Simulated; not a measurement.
# YBe3, r2SCAN: a self-consistent calculation at fixed positions

Program: an electronic-structure code (development build), plane waves with its own PAW datasets. The cell is a known structure type with other elements put in, at an estimated volume. It was generated, and needn't be a real material.

## Input

Lengths are in Å, energies in eV and positions fractional. Keys for the starting density, mixing and convergence are left out.

```yaml
crystal:
  lattice:
    - [3.675306, 0.0, 0.0]
    - [0.0, 3.675306, 0.0]
    - [0.0, 0.0, 3.675306]
  atoms:
    - { symbol: "Y", position: [0.0, 0.0, 0.0] }
    - { symbol: Be, position: [0.0, 0.5, 0.5] }
    - { symbol: Be, position: [0.5, 0.0, 0.5] }
    - { symbol: Be, position: [0.5, 0.5, 0.0] }
kpoints:
  mp_grid: { grid: [5, 5, 5], shift: [0.5, 0.5, 0.5] }
magnetization:
  spin_polarized: false
scf:
  occupations: { method: methfessel_paxton, width: 0.0602 }
  lower_state_search: "off"
hamiltonian:
  pseudopotentials: { kind: paw }
  xc: r2scan
basis:
  ecutwfc: 500
```

## Result

- Free energy: -4136.8038 eV per cell, -1034.2010 eV per atom (its zero depends on the PAW datasets)
- Energy extrapolated to zero smearing: -4136.8036 eV per cell
- Valence electrons: 17
- k-points at the start of the run: 10
- Spin: not polarised

Electrons near each atom are the smooth valence density's integral over a sphere (radii in Å: Y 1.40, Be 1.31). The spheres may overlap, only waves up to 11 Å⁻¹ are summed, and the values aren't ionic charges.

| Atom | Electrons |
|---|---|
| Y 1 | 9.39 |
| Be 2 | 1.93 |
| Be 3 | 1.93 |
| Be 4 | 1.93 |

Long-wave Fourier components of the smooth valence density, as its integral over the cell times exp(-iG·r), in electrons:

| h k l | d, Å | Re | Im |
|---|---|---|---|
| 0 0 1 | 3.675 | 5.68 | 0.00 |
| 0 1 0 | 3.675 | 5.68 | 0.00 |
| 1 0 0 | 3.675 | 5.68 | 0.00 |
| 0 1 1 | 2.599 | 4.06 | 0.00 |
| 0 1 -1 | 2.599 | 4.06 | 0.00 |
| 1 0 1 | 2.599 | 4.06 | 0.00 |
| 1 0 -1 | 2.599 | 4.06 | 0.00 |
| 1 1 0 | 2.599 | 4.06 | 0.00 |
| 1 -1 0 | 2.599 | 4.06 | 0.00 |
| 1 1 1 | 2.122 | 3.34 | 0.00 |
| 1 1 -1 | 2.122 | 3.34 | 0.00 |
| 1 -1 1 | 2.122 | 3.34 | 0.00 |
| 1 -1 -1 | 2.122 | 3.34 | 0.00 |
| 0 0 2 | 1.838 | 2.31 | 0.00 |

This state isn't known to be the ground state.
